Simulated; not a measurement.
# CaAl2Ge2, r2SCAN with spin-orbit coupling: a self-consistent calculation at fixed positions

Program: an electronic-structure code (development build), plane waves with its own PAW datasets. The cell matches entry 8101147 of the Crystallography Open Database, at 1.039 times its volume per atom.

## Input

Lengths are in Å, energies in eV and positions fractional. Keys for the starting density, mixing and convergence are left out.

```yaml
crystal:
  lattice:
    - [4.230076, 0.0, 0.0]
    - [-2.115038, 3.663358, 0.0]
    - [0.0, 0.0, 7.269807]
  atoms:
    - { symbol: Ca, position: [0.0, 0.0, 0.0] }
    - { symbol: Al, position: [0.3333, 0.6667, 0.6293] }
    - { symbol: Al, position: [0.6667, 0.3333, 0.3707] }
    - { symbol: Ge, position: [0.3333, 0.6667, 0.26217] }
    - { symbol: Ge, position: [0.6667, 0.3333, 0.73783] }
kpoints:
  mp_grid: { grid: [5, 5, 3], shift: [0.0, 0.0, 0.5] }
magnetization:
  noncollinear: true
  spin_orbit: true
scf:
  occupations: { method: fermi_dirac, width: 0.0233 }
hamiltonian:
  pseudopotentials: { kind: paw_fr }
  xc: r2scan
basis:
  ecutwfc: 500
```

## Result

- Free energy: -11504.2440 eV per cell, -2300.8488 eV per atom (its zero depends on the PAW datasets)
- Energy extrapolated to zero smearing: -11504.2435 eV per cell
- Valence electrons: 44
- k-points at the start of the run: 24
- Spin: spinor wavefunctions, with every site's spin moment under 0.01 μB

Electrons near each atom are the smooth valence density's integral over a sphere (radii in Å: Ca 1.40, Al 1.40, Ge 1.40). The spheres may overlap, only waves up to 11 Å⁻¹ are summed, and the values aren't ionic charges.

| Atom | Electrons |
|---|---|
| Ca 1 | 8.40 |
| Al 2 | 2.03 |
| Al 3 | 2.03 |
| Ge 4 | 13.20 |
| Ge 5 | 13.20 |

Long-wave Fourier components of the smooth valence density, as its integral over the cell times exp(-iG·r), in electrons:

| h k l | d, Å | Re | Im |
|---|---|---|---|
| 0 0 1 | 7.270 | 3.65 | 0.00 |
| 0 1 0 | 3.663 | -5.33 | 0.00 |
| 1 0 0 | 3.663 | -5.33 | 0.00 |
| 1 -1 0 | 3.663 | -5.35 | 0.00 |
| 0 0 2 | 3.635 | -15.0 | 0.00 |
| 0 1 1 | 3.272 | 24.1 | 0.00 |
| 0 1 -1 | 3.272 | -9.67 | 0.00 |
| 1 0 1 | 3.272 | -9.67 | 0.00 |
| 1 0 -1 | 3.272 | 24.1 | 0.00 |
| 1 -1 1 | 3.272 | 24.1 | 0.00 |
| 1 -1 -1 | 3.272 | -9.66 | 0.00 |
| 0 1 2 | 2.580 | 11.6 | 0.00 |
| 0 1 -2 | 2.580 | 15.7 | 0.00 |
| 1 0 2 | 2.580 | 15.7 | 0.00 |

This state isn't known to be the ground state.
